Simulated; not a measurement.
# CoCeGe3, r2SCAN: a self-consistent calculation at fixed positions

Program: an electronic-structure code (development build), plane waves with its own PAW datasets. The cell is strained, with displaced atoms. It was generated, and needn't be a real material.

## Input

Lengths are in Å, energies in eV and positions fractional. Keys for the starting density, mixing and convergence are left out.

```yaml
crystal:
  lattice:
    - [0.076474, 4.417341, 0.070589]
    - [4.033596, 0.076474, 0.022493]
    - [2.02944, 2.166583, -5.026805]
  atoms:
    - { symbol: Co, position: [0.99969, 0.980522, 0.007711] }
    - { symbol: Ce, position: [0.344464, 0.321669, 0.34028] }
    - { symbol: Ge, position: [0.767231, 0.779507, 0.468652] }
    - { symbol: Ge, position: [0.581258, 0.098205, 0.79907] }
    - { symbol: Ge, position: [0.102594, 0.598536, 0.814002] }
kpoints:
  mp_grid: { grid: [5, 5, 4], shift: [0.0, 0.5, 0.0] }
magnetization:
  spin_polarized: false
scf:
  occupations: { method: fermi_dirac }
  lower_state_search: standard
hamiltonian:
  pseudopotentials: { kind: paw }
  xc: r2scan
basis:
  ecutwfc: 500
```

## Result

- Free energy: -24632.1329 eV per cell, -4926.4266 eV per atom (its zero depends on the PAW datasets)
- Energy extrapolated to zero smearing: -24632.0412 eV per cell
- Valence electrons: 71
- k-points at the start of the run: 51
- Spin: not polarised

Electrons near each atom are the smooth valence density's integral over a sphere (radii in Å: Co 1.39, Ce 1.40, Ge 1.40). The spheres may overlap, only waves up to 11 Å⁻¹ are summed, and the values aren't ionic charges.

| Atom | Electrons |
|---|---|
| Co 1 | 17.12 |
| Ce 2 | 9.31 |
| Ge 3 | 13.18 |
| Ge 4 | 13.08 |
| Ge 5 | 13.22 |

Long-wave Fourier components of the smooth valence density, as the integral over the cell of the density times exp(-iG·r), in electrons:

| h k l | d, Å | Re | Im |
|---|---|---|---|
| 0 0 1 | 5.071 | 7.28 | 12.5 |
| 1 0 0 | 4.094 | 11.0 | 4.23 |
| 1 0 1 | 4.001 | 14.2 | -7.61 |
| 0 1 0 | 3.759 | 13.3 | 6.80 |
| 0 1 1 | 3.734 | 10.3 | -3.67 |
| 1 1 1 | 3.031 | 7.64 | -0.55 |
| 1 -1 0 | 2.925 | 7.08 | -2.19 |
| 1 0 -1 | 2.726 | 12.7 | -8.12 |
| 1 0 2 | 2.644 | 15.4 | 7.70 |
| 1 1 0 | 2.636 | -5.23 | 23.7 |
| 0 1 -1 | 2.603 | 10.8 | -5.68 |
| 0 1 2 | 2.578 | 11.5 | 8.57 |
| 1 1 2 | 2.569 | -4.81 | -19.6 |
| 1 -1 -1 | 2.549 | -5.31 | 19.3 |

This state isn't known to be the ground state. Spin polarisation was switched off, and a magnetic state may lie much lower.
